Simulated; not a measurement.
# Mn4Au4Sb4Se4Cr2K2, revPBE: a self-consistent calculation at fixed positions

Program: an electronic-structure code (development build), plane waves with its own PAW datasets. The cell is a stack of two films. It was generated, and needn't be a real material.

## Input

Lengths are in Å, energies in eV and positions fractional. Keys for the starting density, mixing and convergence are left out.

```yaml
crystal:
  lattice:
    - [4.102006, -0.010494, -0.013232]
    - [-2.060091, 3.542079, 0.042796]
    - [-0.097448, 0.307652, 29.99576]
  atoms:
    - { symbol: Mn, position: [0.278898, 0.024142, 0.103236] }
    - { symbol: Mn, position: [0.641453, 0.740476, 0.242534] }
    - { symbol: Mn, position: [0.957243, 0.372549, 0.388341] }
    - { symbol: Mn, position: [0.310167, 0.096189, 0.528872] }
    - { symbol: Au, position: [0.960693, 0.382477, 0.068602] }
    - { symbol: Au, position: [0.316787, 0.078433, 0.203481] }
    - { symbol: Au, position: [0.655429, 0.753277, 0.35348] }
    - { symbol: Au, position: [0.960255, 0.407486, 0.497056] }
    - { symbol: Sb, position: [0.679675, 0.784727, 0.041868] }
    - { symbol: Sb, position: [0.959277, 0.39166, 0.17321] }
    - { symbol: Sb, position: [0.335878, 0.055834, 0.316771] }
    - { symbol: Sb, position: [0.628097, 0.707286, 0.462941] }
    - { symbol: Se, position: [0.742293, 0.543318, 0.681927] }
    - { symbol: Se, position: [0.097155, 0.239966, 0.880269] }
    - { symbol: Se, position: [0.084376, 0.224156, 0.610196] }
    - { symbol: Se, position: [0.406857, 0.861846, 0.804555] }
    - { symbol: Cr, position: [0.414556, 0.846263, 0.653584] }
    - { symbol: Cr, position: [0.68173, 0.517863, 0.84972] }
    - { symbol: K, position: [0.009401, 0.162382, 0.743314] }
    - { symbol: K, position: [0.410005, 0.91699, 0.945968] }
kpoints:
  mp_grid: { grid: [5, 5, 1], shift: [0.5, 0.0, 0.5] }
magnetization:
  spin_polarized: false
scf:
  occupations: { method: cold, width: 0.108 }
  lower_state_search: "off"
hamiltonian:
  pseudopotentials: { kind: paw }
  xc: revpbe
basis:
  ecutwfc: 420
```

## Result

- Free energy: -125933.9416 eV per cell, -6296.6971 eV per atom (its zero depends on the PAW datasets)
- Energy extrapolated to zero smearing: -125933.9498 eV per cell
- Valence electrons: 306
- k-points at the start of the run: 13
- Spin: not polarised

Electrons near each atom are the smooth valence density's integral over a sphere (radii in Å: Mn 1.40, Au 1.40, Sb 1.40, Se 1.40, Cr 1.40, K 1.40). The spheres may overlap, only waves up to 11 Å⁻¹ are summed, and the values aren't ionic charges.

| Atom | Electrons |
|---|---|
| Mn 1 | 14.37 |
| Mn 2 | 14.17 |
| Mn 3 | 14.25 |
| Mn 4 | 14.29 |
| Au 5 | 18.41 |
| Au 6 | 18.26 |
| Au 7 | 18.20 |
| Au 8 | 18.25 |
| Sb 9 | 13.54 |
| Sb 10 | 13.32 |
| Sb 11 | 13.20 |
| Sb 12 | 13.26 |
| Se 13 | 15.18 |
| Se 14 | 15.19 |
| Se 15 | 14.91 |
| Se 16 | 15.03 |
| Cr 17 | 13.23 |
| Cr 18 | 13.25 |
| K 19 | 7.99 |
| K 20 | 7.91 |

Long-wave Fourier components of the smooth valence density, as its integral over the cell times exp(-iG·r), in electrons:

| h k l | d, Å | Re | Im |
|---|---|---|---|
| 0 0 1 | 29.991 | -14.1 | -21.2 |
| 0 0 2 | 14.995 | -6.23 | -10.7 |
| 0 0 3 | 9.997 | -19.0 | -11.5 |
| 0 0 4 | 7.498 | -24.3 | -13.4 |
| 0 0 5 | 5.998 | -17.5 | -37.9 |
| 0 0 6 | 4.998 | 35.9 | -40.6 |
| 0 0 7 | 4.284 | -70.7 | -3.80 |
| 0 0 8 | 3.749 | 0.54 | 21.3 |
| 1 -1 0 | 3.556 | -4.15 | 10.8 |
| 1 0 0 | 3.541 | 1.02 | -1.15 |
| 1 -1 -1 | 3.538 | 0.62 | -4.15 |
| 0 1 0 | 3.536 | 6.72 | -8.27 |
| 1 -1 1 | 3.525 | -13.6 | -4.95 |
| 0 1 1 | 3.520 | 13.2 | -7.80 |

This state isn't known to be the ground state.
